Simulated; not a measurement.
# SrIn2Ag2, r2SCAN: a self-consistent calculation at fixed positions

Program: an electronic-structure code (development build), plane waves with its own PAW datasets. The cell is disordered. It was generated, and needn't be a real material.

## Input

Lengths are in Å, energies in eV and positions fractional. Keys for the starting density, mixing and convergence are left out.

```yaml
crystal:
  lattice:
    - [4.88637, -1.54105, 0.457574]
    - [-0.835767, 5.483768, -0.188401]
    - [0.394631, -0.804322, 5.200067]
  atoms:
    - { symbol: Sr, position: [0.799675, 0.59059, 0.403873] }
    - { symbol: In, position: [0.191374, 0.723167, 0.850445] }
    - { symbol: In, position: [0.994416, 0.171872, 0.686114] }
    - { symbol: Ag, position: [0.502678, 0.289415, 0.904828] }
    - { symbol: Ag, position: [0.475279, 0.95736, 0.307692] }
kpoints:
  mp_grid: { grid: [4, 4, 4], shift: [0.0, 0.5, 0.0] }
magnetization:
  spin_polarized: false
scf:
  occupations: { method: fermi_dirac, width: 0.0263 }
  lower_state_search: "off"
hamiltonian:
  pseudopotentials: { kind: paw }
  xc: r2scan
basis:
  ecutwfc: 500
```

## Result

- Free energy: -29986.6169 eV per cell, -5997.3234 eV per atom (its zero depends on the PAW datasets)
- Energy extrapolated to zero smearing: -29986.6151 eV per cell
- Valence electrons: 74
- k-points at the start of the run: 32
- Spin: not polarised

Electrons near each atom are the smooth valence density's integral over a sphere (radii in Å: Sr 1.40, In 1.40, Ag 1.40). The spheres may overlap, only waves up to 11 Å⁻¹ are summed, and the values aren't ionic charges.

| Atom | Electrons |
|---|---|
| Sr 1 | 8.10 |
| In 2 | 11.50 |
| In 3 | 11.48 |
| Ag 4 | 18.07 |
| Ag 5 | 18.02 |

Long-wave Fourier components of the smooth valence density, as its integral over the cell times exp(-iG·r), in electrons:

| h k l | d, Å | Re | Im |
|---|---|---|---|
| 0 0 1 | 5.128 | 3.86 | 7.99 |
| 0 1 0 | 4.943 | 8.84 | -6.47 |
| 1 0 0 | 4.572 | -15.6 | -4.77 |
| 1 -1 0 | 4.398 | -15.5 | -12.8 |
| 1 -1 1 | 3.811 | 0.20 | -0.83 |
| 0 1 -1 | 3.793 | -20.0 | 2.46 |
| 1 0 1 | 3.666 | -2.70 | 6.45 |
| 0 1 1 | 3.364 | 6.32 | -16.1 |
| 1 0 -1 | 3.206 | -15.3 | -21.0 |
| 1 -1 -1 | 3.007 | -0.52 | -20.4 |
| 1 1 0 | 2.819 | -1.35 | 1.46 |
| 1 -2 0 | 2.698 | -7.59 | 24.7 |
| 1 -2 1 | 2.625 | 8.03 | 15.9 |
| 0 0 2 | 2.564 | -9.31 | 22.6 |

This state isn't known to be the ground state.
